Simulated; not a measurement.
# O3PdLa, a composed functional: a self-consistent calculation at fixed positions

Program: an electronic-structure code (development build), plane waves with its own PAW datasets. The cell is a known structure type with other elements put in, then strained and with its atoms displaced. It was generated, and needn't be a real material.

## Input

Lengths are in Å, energies in eV and positions fractional. Keys for the starting density, mixing and convergence are left out.

```yaml
crystal:
  lattice:
    - [3.782578, -0.027004, -0.022781]
    - [-0.027004, 3.787282, -0.012701]
    - [-0.022781, -0.012701, 3.785683]
  atoms:
    - { symbol: O, position: [0.501044, 0.000526, 0.955478] }
    - { symbol: O, position: [0.981574, 0.520438, 0.001513] }
    - { symbol: O, position: [0.029148, 0.011199, 0.520792] }
    - { symbol: Pd, position: [0.971128, 0.010023, 0.977136], spin: 1.0 }
    - { symbol: La, position: [0.466406, 0.51378, 0.504513] }
kpoints:
  mp_grid: { grid: [3, 3, 3], shift: [0, 0, 0] }
magnetization:
  spin_polarized: true
scf:
  occupations: { method: fermi_dirac }
hamiltonian:
  pseudopotentials: { kind: paw }
  xc:
    exchange: pbe
    correlation: pbe
    exx: { coeff: 0.111, omega: 0.186 }
basis:
  ecutwfc: 420
```

## Result

The hybrid ran on the mesh above. Its free energy and density were then corrected to a 5×5×5 mesh, by adding the change that a PBE run showed between the two meshes.

- Free energy: -14927.0092 eV per cell, -2985.4018 eV per atom (its zero depends on the PAW datasets)
- Valence electrons: 47
- k-points at the start of the run: 14
- Spin: collinear
- Total spin moment of the cell: about 0.2 μB

Electrons near each atom are the smooth valence density's integral over a sphere (radii in Å: O 0.95, Pd 1.40, La 1.40). The spheres may overlap, only waves up to 11 Å⁻¹ are summed, and the values aren't ionic charges. The spin moments are the program's own, from other spheres that don't overlap.

| Atom | Electrons | Spin moment, μB |
|---|---|---|
| O 1 | 5.90 | 0.01 |
| O 2 | 5.86 | 0.01 |
| O 3 | 5.91 | 0.01 |
| Pd 4 | 19.24 | 0.11 |
| La 5 | 8.20 | 0.00 |

Long-wave Fourier components of the smooth valence density, as the integral over the cell of the density times exp(-iG·r), in electrons:

| h k l | d, Å | Re | Im |
|---|---|---|---|
| 0 1 0 | 3.787 | 12.9 | -0.09 |
| 0 0 1 | 3.785 | 12.6 | 4.07 |
| 1 0 0 | 3.782 | 12.6 | 0.90 |
| 1 -1 0 | 2.695 | 9.24 | 2.03 |
| 1 0 -1 | 2.692 | 9.63 | 3.15 |
| 0 1 -1 | 2.686 | 9.21 | -3.26 |
| 0 1 1 | 2.668 | 9.39 | 3.00 |
| 1 0 1 | 2.659 | 9.16 | 4.48 |
| 1 1 0 | 2.657 | 9.17 | 0.65 |
| 1 -1 -1 | 2.200 | -3.52 | 0.29 |
| 1 -1 1 | 2.192 | -4.05 | 1.77 |
| 1 1 -1 | 2.188 | -3.60 | 0.92 |
| 1 1 1 | 2.161 | -3.61 | 2.39 |
| 0 2 0 | 1.893 | 16.1 | -2.18 |

This state isn't known to be the ground state. The atoms' spin moments are those before the correction to the finer mesh.
